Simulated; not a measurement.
# Br4Se4, a composed functional: a self-consistent calculation at fixed positions

Program: an electronic-structure code (development build), plane waves with its own PAW datasets. The cell is disordered. It was generated, and needn't be a real material.

## Input

Lengths are in Å, energies in eV and positions fractional. Keys for the starting density, mixing and convergence are left out.

```yaml
crystal:
  lattice:
    - [6.142561, 0.236254, -0.00723]
    - [-0.643821, 6.861979, -0.839929]
    - [-0.691818, -0.860405, 6.407944]
  atoms:
    - { symbol: Br, position: [0.848382, 0.460052, 0.379447] }
    - { symbol: Br, position: [0.652712, 0.630425, 0.97502] }
    - { symbol: Br, position: [0.722283, 0.002266, 0.401155] }
    - { symbol: Br, position: [0.055913, 0.826473, 0.783488] }
    - { symbol: Se, position: [0.259927, 0.202933, 0.480837] }
    - { symbol: Se, position: [0.023846, 0.308101, 0.915776] }
    - { symbol: Se, position: [0.233235, 0.730032, 0.238991] }
    - { symbol: Se, position: [0.548515, 0.055429, 0.867392] }
kpoints:
  mp_grid: { grid: [3, 3, 3], shift: [0.5, 0.5, 0.5] }
magnetization:
  spin_polarized: false
scf:
  occupations: { method: gaussian, width: 0.181 }
  lower_state_search: "off"
hamiltonian:
  pseudopotentials: { kind: paw }
  xc:
    exchange: { pbe: { weight: 1.0, kappa: 0.957, mu: 0.2176 } }
    correlation: pbe
total_charge: -1
basis:
  ecutwfc: 420
```

## Result

- Free energy: -33006.4194 eV per cell, -4125.8024 eV per atom (its zero depends on the PAW datasets)
- Energy extrapolated to zero smearing: -33006.3137 eV per cell
- Valence electrons: 93
- k-points at the start of the run: 14
- Spin: not polarised

Electrons near each atom are the smooth valence density's integral over a sphere (radii in Å: Br 1.40, Se 1.40). The spheres may overlap, only waves up to 11 Å⁻¹ are summed, and the values aren't ionic charges.

| Atom | Electrons |
|---|---|
| Br 1 | 5.88 |
| Br 2 | 5.88 |
| Br 3 | 5.87 |
| Br 4 | 5.88 |
| Se 5 | 14.49 |
| Se 6 | 14.49 |
| Se 7 | 14.49 |
| Se 8 | 14.50 |

Long-wave Fourier components of the smooth valence density, as its integral over the cell times exp(-iG·r), in electrons:

| h k l | d, Å | Re | Im |
|---|---|---|---|
| 0 1 0 | 6.716 | 9.78 | -10.1 |
| 0 0 1 | 6.259 | 6.81 | 1.09 |
| 1 0 0 | 6.086 | 5.44 | -13.5 |
| 0 1 -1 | 5.279 | -19.2 | -5.09 |
| 1 -1 0 | 4.712 | -16.1 | 4.16 |
| 1 0 -1 | 4.677 | 10.8 | 11.5 |
| 1 1 0 | 4.331 | -16.5 | -4.55 |
| 1 0 1 | 4.105 | -9.35 | 8.16 |
| 0 1 1 | 4.099 | 12.6 | 14.0 |
| 1 1 -1 | 4.075 | 2.45 | 11.6 |
| 1 -1 1 | 3.906 | -17.3 | 15.8 |
| 1 -1 -1 | 3.638 | -14.2 | 7.45 |
| 0 2 0 | 3.358 | -16.3 | -8.04 |
| 0 2 -1 | 3.322 | 4.81 | -4.56 |

This state isn't known to be the ground state.
